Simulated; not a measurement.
# HBr, PBE: a self-consistent calculation at fixed positions

Program: an electronic-structure code (development build), plane waves with its own PAW datasets. The cell matches entry 1010385 of the Crystallography Open Database, at 1.035 times its volume per atom.

## Input

Lengths are in Å, energies in eV and positions fractional. Keys for the starting density, mixing and convergence are left out.

```yaml
crystal:
  lattice:
    - [0.0, 2.912851, 2.912851]
    - [2.912851, 0.0, 2.912851]
    - [2.912851, 2.912851, 0.0]
  atoms:
    - { symbol: H, position: [0.0, 0.0, 0.0] }
    - { symbol: Br, position: [0.5, 0.5, 0.5] }
kpoints:
  mp_grid: { grid: [5, 5, 5], shift: [0.0, 0.0, 0.0] }
magnetization:
  spin_polarized: false
scf:
  occupations: { method: fermi_dirac, width: 0.0239 }
  lower_state_search: "off"
hamiltonian:
  pseudopotentials: { kind: paw }
  xc: pbe
basis:
  ecutwfc: 420
```

## Result

- Free energy: -2796.5410 eV per cell, -1398.2705 eV per atom (its zero depends on the PAW datasets)
- Energy extrapolated to zero smearing: -2796.5382 eV per cell
- Valence electrons: 8
- k-points at the start of the run: 10
- Spin: not polarised

Electrons near each atom are the smooth valence density's integral over a sphere (radii in Å: H 0.66, Br 1.40). The spheres may overlap, only waves up to 11 Å⁻¹ are summed, and the values aren't ionic charges.

| Atom | Electrons |
|---|---|
| H 1 | 0.33 |
| Br 2 | 5.77 |

Long-wave Fourier components of the smooth valence density, as its integral over the cell times exp(-iG·r), in electrons:

| h k l | d, Å | Re | Im |
|---|---|---|---|
| 0 0 1 | 3.364 | -2.85 | 0.00 |
| 0 1 0 | 3.364 | -2.85 | 0.00 |
| 1 0 0 | 3.364 | -2.85 | 0.00 |
| 1 1 1 | 3.364 | -2.85 | 0.00 |
| 0 1 1 | 2.913 | 3.05 | 0.00 |
| 1 0 1 | 2.913 | 3.05 | 0.00 |
| 1 1 0 | 2.913 | 3.05 | 0.00 |
| 1 2 1 | 2.060 | 1.13 | 0.00 |
| 2 1 1 | 2.060 | 1.13 | 0.00 |
| 0 1 -1 | 2.060 | 1.13 | 0.00 |
| 1 0 -1 | 2.060 | 1.13 | 0.00 |
| 1 1 2 | 2.060 | 1.13 | 0.00 |
| 1 -1 0 | 2.060 | 1.13 | 0.00 |
| 0 1 2 | 1.756 | -0.11 | 0.00 |

This state isn't known to be the ground state.
